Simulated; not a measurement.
# Mg2S2O8, a composed functional: a self-consistent calculation at fixed positions

Program: an electronic-structure code (development build), plane waves with its own PAW datasets. The cell matches entry 2300129 of the Crystallography Open Database, at 1.028 times its volume per atom.

## Input

Lengths are in Å, energies in eV and positions fractional. Keys for the starting density, mixing and convergence are left out.

```yaml
crystal:
  lattice:
    - [2.608573, 3.970834, 0.0]
    - [2.608573, -3.970834, 0.0]
    - [0.0, 0.0, -6.527454]
  atoms:
    - { symbol: Mg, position: [0.0, 0.0, 0.0] }
    - { symbol: Mg, position: [0.0, 0.0, 0.5] }
    - { symbol: S, position: [0.35104, 0.64896, 0.75] }
    - { symbol: S, position: [0.64896, 0.35104, 0.25] }
    - { symbol: O, position: [0.24966, 0.75034, 0.93736] }
    - { symbol: O, position: [0.75034, 0.24966, 0.43736] }
    - { symbol: O, position: [0.75034, 0.24966, 0.06264] }
    - { symbol: O, position: [0.24966, 0.75034, 0.56264] }
    - { symbol: O, position: [0.69639, 0.77147, 0.75] }
    - { symbol: O, position: [0.30361, 0.22853, 0.25] }
    - { symbol: O, position: [0.77147, 0.69639, 0.25] }
    - { symbol: O, position: [0.22853, 0.30361, 0.75] }
kpoints:
  mp_grid: { grid: [4, 4, 3], shift: [0.0, 0.0, 0.5] }
magnetization:
  spin_polarized: false
scf:
  occupations: { method: gaussian, width: 0.0153 }
  lower_state_search: "off"
hamiltonian:
  pseudopotentials: { kind: paw }
  xc: { exchange: { rpbe: 0.27, slater: 0.73 }, correlation: pbesol }
basis:
  ecutwfc: 420
```

## Result

- Free energy: -9983.0185 eV per cell, -831.9182 eV per atom (its zero depends on the PAW datasets)
- Energy extrapolated to zero smearing: -9983.0185 eV per cell
- Valence electrons: 80
- k-points at the start of the run: 14
- Spin: not polarised

Electrons near each atom are the smooth valence density's integral over a sphere (radii in Å: Mg 1.40, S 1.32, O 0.95). The spheres may overlap, only waves up to 11 Å⁻¹ are summed, and the values aren't ionic charges.

| Atom | Electrons |
|---|---|
| Mg 1 | 9.42 |
| Mg 2 | 9.42 |
| S 3 | 10.02 |
| S 4 | 10.02 |
| O 5 | 5.95 |
| O 6 | 5.95 |
| O 7 | 5.95 |
| O 8 | 5.95 |
| O 9 | 5.91 |
| O 10 | 5.91 |
| O 11 | 5.91 |
| O 12 | 5.91 |

Long-wave Fourier components of the smooth valence density, as its integral over the cell times exp(-iG·r), in electrons:

| h k l | d, Å | Re | Im |
|---|---|---|---|
| 0 1 0 | 4.360 | 9.84 | 0.00 |
| 1 0 0 | 4.360 | 9.84 | 0.00 |
| 1 -1 0 | 3.971 | 11.3 | 0.00 |
| 0 1 1 | 3.626 | -12.7 | 0.00 |
| 0 1 -1 | 3.626 | 12.7 | 0.00 |
| 1 0 1 | 3.626 | 12.7 | 0.00 |
| 1 0 -1 | 3.626 | -12.7 | 0.00 |
| 1 -1 1 | 3.392 | -13.7 | 0.00 |
| 1 -1 -1 | 3.392 | 13.7 | 0.00 |
| 0 0 2 | 3.264 | 3.99 | 0.00 |
| 0 1 2 | 2.613 | 17.0 | 0.00 |
| 0 1 -2 | 2.613 | 17.0 | 0.00 |
| 1 0 2 | 2.613 | 17.0 | 0.00 |
| 1 0 -2 | 2.613 | 17.0 | 0.00 |

This state isn't known to be the ground state.
